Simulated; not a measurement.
# MnF3, r2SCAN +U with spin-orbit coupling: a self-consistent calculation at fixed positions

Program: an electronic-structure code (development build), plane waves with its own PAW datasets. The cell is a known structure type with other elements put in, at an estimated volume, with no exact symmetry. It was generated, and needn't be a real material.

## Input

Lengths are in Å, energies in eV and positions fractional. Keys for the starting density, mixing and convergence are left out.

```yaml
crystal:
  lattice:
    - [3.87776972, 0.0, 0.0]
    - [0.0, 3.87776972, 0.0]
    - [0.0, 0.0, 3.87776972]
  atoms:
    - { symbol: Mn, position: [0.008641153, 0.012774832, 0.016251501] }
    - { symbol: F, position: [0.503225644, 0.993546741, 0.003454106] }
    - { symbol: F, position: [0.993965537, 0.507507952, 0.006644862] }
    - { symbol: F, position: [0.983178418, 0.985059428, 0.491870502] }
kpoints:
  mp_grid: { grid: [5, 5, 5], shift: [0.0, 0.0, 0.0] }
magnetization:
  noncollinear: true
  spin_orbit: true
scf:
  occupations: { method: fermi_dirac, width: 0.0166 }
hamiltonian:
  pseudopotentials: { kind: paw_fr }
  xc: r2scan
  hubbard:
    projectors: all-electron-ortho-atomic
    sites: [{ species: Mn, l: d, u_eff: 3.07 }]
basis:
  ecutwfc: 500
```

## Result

- Free energy: -6329.8306 eV per cell, -1582.4577 eV per atom (its zero depends on the PAW datasets)
- Energy extrapolated to zero smearing: -6329.8306 eV per cell
- Valence electrons: 36
- k-points at the start of the run: 63
- Spin: spinor wavefunctions, with every site's spin moment under 0.01 μB

Electrons near each atom are the smooth valence density's integral over a sphere (radii in Å: Mn 1.40, F 0.96). The spheres may overlap, only waves up to 11 Å⁻¹ are summed, and the values aren't ionic charges.

| Atom | Electrons |
|---|---|
| Mn 1 | 14.92 |
| F 2 | 6.75 |
| F 3 | 6.75 |
| F 4 | 6.76 |

Eigenvalues of the Hubbard occupation matrices (spin and orbital together):

- Mn 1 3d: 0.11 0.11 0.18 0.18 0.18 0.18 0.99 0.99 0.99 0.99

Long-wave Fourier components of the smooth valence density, as its integral over the cell times exp(-iG·r), in electrons:

| h k l | d, Å | Re | Im |
|---|---|---|---|
| 0 0 1 | 3.878 | 17.4 | -1.87 |
| 0 1 0 | 3.878 | 17.4 | 0.20 |
| 1 0 0 | 3.878 | 17.4 | 0.38 |
| 0 1 1 | 2.742 | 4.31 | -1.97 |
| 0 1 -1 | 2.742 | 4.27 | 0.35 |
| 1 0 1 | 2.742 | 4.35 | -2.14 |
| 1 0 -1 | 2.742 | 4.26 | 0.59 |
| 1 1 0 | 2.742 | 4.21 | -0.33 |
| 1 -1 0 | 2.742 | 4.30 | 0.18 |
| 1 1 1 | 2.239 | -5.17 | -2.85 |
| 1 1 -1 | 2.239 | -5.07 | -1.25 |
| 1 -1 1 | 2.239 | -5.11 | -0.76 |
| 1 -1 -1 | 2.239 | -5.14 | 0.86 |
| 0 0 2 | 1.939 | 18.6 | -1.55 |

A later search on this cell and these settings reached a state 848 meV per atom lower, so the state above isn't the ground state.
